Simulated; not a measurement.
# ZnCuF3, LDA: a self-consistent calculation at fixed positions

Program: an electronic-structure code (development build), plane waves with its own PAW datasets. The cell is a known structure type with other elements put in, then strained and with its atoms displaced. It was generated, and needn't be a real material.

## Input

Lengths are in Å, energies in eV and positions fractional. Keys for the starting density, mixing and convergence are left out.

```yaml
crystal:
  lattice:
    - [3.677162, -0.021065, 0.062792]
    - [-0.021065, 3.736044, -0.058805]
    - [0.062792, -0.058805, 3.610838]
  atoms:
    - { symbol: Zn, position: [0.53784, 0.481544, 0.484625] }
    - { symbol: Cu, position: [0.947526, 0.992367, 0.975532] }
    - { symbol: F, position: [0.475908, 0.454276, 0.007059] }
    - { symbol: F, position: [0.990916, 0.49725, 0.552034] }
    - { symbol: F, position: [0.501879, 0.944863, 0.494002] }
kpoints:
  mp_grid: { grid: [5, 5, 5], shift: [0.5, 0.0, 0.0] }
magnetization:
  spin_polarized: false
scf:
  occupations: { method: methfessel_paxton, width: 0.1131 }
  lower_state_search: "off"
hamiltonian:
  pseudopotentials: { kind: paw }
  xc: lda
basis:
  ecutwfc: 420
```

## Result

- Free energy: -12180.8185 eV per cell, -2436.1637 eV per atom (its zero depends on the PAW datasets)
- Energy extrapolated to zero smearing: -12180.8237 eV per cell
- Valence electrons: 52
- k-points at the start of the run: 63
- Spin: not polarised

Electrons near each atom are the smooth valence density's integral over a sphere (radii in Å: Zn 1.40, Cu 1.40, F 0.96). The spheres may overlap, only waves up to 11 Å⁻¹ are summed, and the values aren't ionic charges.

| Atom | Electrons |
|---|---|
| Zn 1 | 13.88 |
| Cu 2 | 17.98 |
| F 3 | 6.80 |
| F 4 | 6.82 |
| F 5 | 6.78 |

Long-wave Fourier components of the smooth valence density, as its integral over the cell times exp(-iG·r), in electrons:

| h k l | d, Å | Re | Im |
|---|---|---|---|
| 0 1 0 | 3.734 | 0.46 | -0.09 |
| 1 0 0 | 3.675 | 0.00 | 6.78 |
| 0 0 1 | 3.608 | 0.72 | 2.93 |
| 0 1 -1 | 2.637 | 16.7 | -2.78 |
| 1 -1 0 | 2.633 | 15.8 | 1.99 |
| 1 0 1 | 2.620 | 15.0 | 6.21 |
| 1 1 0 | 2.606 | 15.2 | 4.21 |
| 0 1 1 | 2.555 | 16.1 | -0.21 |
| 1 0 -1 | 2.532 | 16.0 | -3.21 |
| 1 -1 1 | 2.176 | 17.0 | 3.59 |
| 1 1 1 | 2.115 | 15.5 | 8.38 |
| 1 1 -1 | 2.110 | 16.7 | 8.98 |
| 1 -1 -1 | 2.081 | 17.6 | 3.96 |
| 0 2 0 | 1.867 | 26.4 | 6.93 |

This state isn't known to be the ground state.
